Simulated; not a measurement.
# Ag2Ga2Se4, HSE06: a self-consistent calculation at fixed positions

Program: an electronic-structure code (development build), plane waves with its own PAW datasets. The cell is a known structure type with other elements put in, then strained and with its atoms displaced. It was generated, and needn't be a real material.

## Input

Lengths are in Å, energies in eV and positions fractional. Keys for the starting density, mixing and convergence are left out.

```yaml
crystal:
  lattice:
    - [-0.035578, -0.051704, 6.023596]
    - [3.851541, -3.755941, 3.021917]
    - [3.91979, 3.788613, -3.066564]
  atoms:
    - { symbol: Ag, position: [0.247199, 0.999872, 0.972014] }
    - { symbol: Ag, position: [0.741726, 0.027489, 0.99945] }
    - { symbol: Ga, position: [0.736331, 0.495795, 0.481103] }
    - { symbol: Ga, position: [0.23312, 0.52053, 0.490189] }
    - { symbol: Se, position: [0.622008, 0.52237, 0.788551] }
    - { symbol: Se, position: [0.175534, 0.187675, 0.560268] }
    - { symbol: Se, position: [0.30567, 0.527023, 0.147678] }
    - { symbol: Se, position: [0.85926, 0.823734, 0.534438] }
kpoints:
  mp_grid: { grid: [3, 2, 2], shift: [0, 0, 0] }
magnetization:
  spin_polarized: false
scf:
  occupations: { method: fermi_dirac }
hamiltonian:
  pseudopotentials: { kind: paw }
  xc: hse06
basis:
  ecutwfc: 420
```

## Result

The hybrid ran on the mesh above. Its free energy and density were then corrected to a 4×4×4 mesh, by adding the change that a PBE run showed between the two meshes.

- Free energy: -44638.2498 eV per cell, -5579.7812 eV per atom (its zero depends on the PAW datasets)
- Valence electrons: 128
- k-points at the start of the run: 8
- Spin: not polarised

Electrons near each atom are the smooth valence density's integral over a sphere (radii in Å: Ag 1.40, Ga 1.40, Se 1.40). The spheres may overlap, only waves up to 11 Å⁻¹ are summed, and the values aren't ionic charges.

| Atom | Electrons |
|---|---|
| Ag 1 | 17.84 |
| Ag 2 | 17.81 |
| Ga 3 | 12.51 |
| Ga 4 | 12.65 |
| Se 5 | 15.33 |
| Se 6 | 15.22 |
| Se 7 | 15.12 |
| Se 8 | 15.22 |

Long-wave Fourier components of the smooth valence density, as the integral over the cell of the density times exp(-iG·r), in electrons:

| h k l | d, Å | Re | Im |
|---|---|---|---|
| 0 0 1 | 5.416 | -4.75 | 11.5 |
| 0 1 0 | 5.371 | -5.80 | 2.26 |
| 1 0 -1 | 4.787 | -6.24 | -2.55 |
| 1 1 0 | 4.734 | 4.37 | 3.14 |
| 1 1 -1 | 4.734 | -2.63 | 3.78 |
| 1 0 0 | 4.655 | -0.04 | -4.90 |
| 0 1 1 | 3.885 | 30.7 | 3.07 |
| 0 1 -1 | 3.746 | 26.4 | -7.12 |
| 1 0 -2 | 3.025 | 31.0 | 3.74 |
| 2 1 -1 | 3.011 | 0.42 | 4.90 |
| 1 -1 -1 | 2.988 | -34.9 | -6.85 |
| 1 2 0 | 2.982 | -32.3 | 4.39 |
| 1 1 1 | 2.978 | 34.7 | 0.10 |
| 1 1 -2 | 2.977 | -30.6 | 3.81 |

This state isn't known to be the ground state.
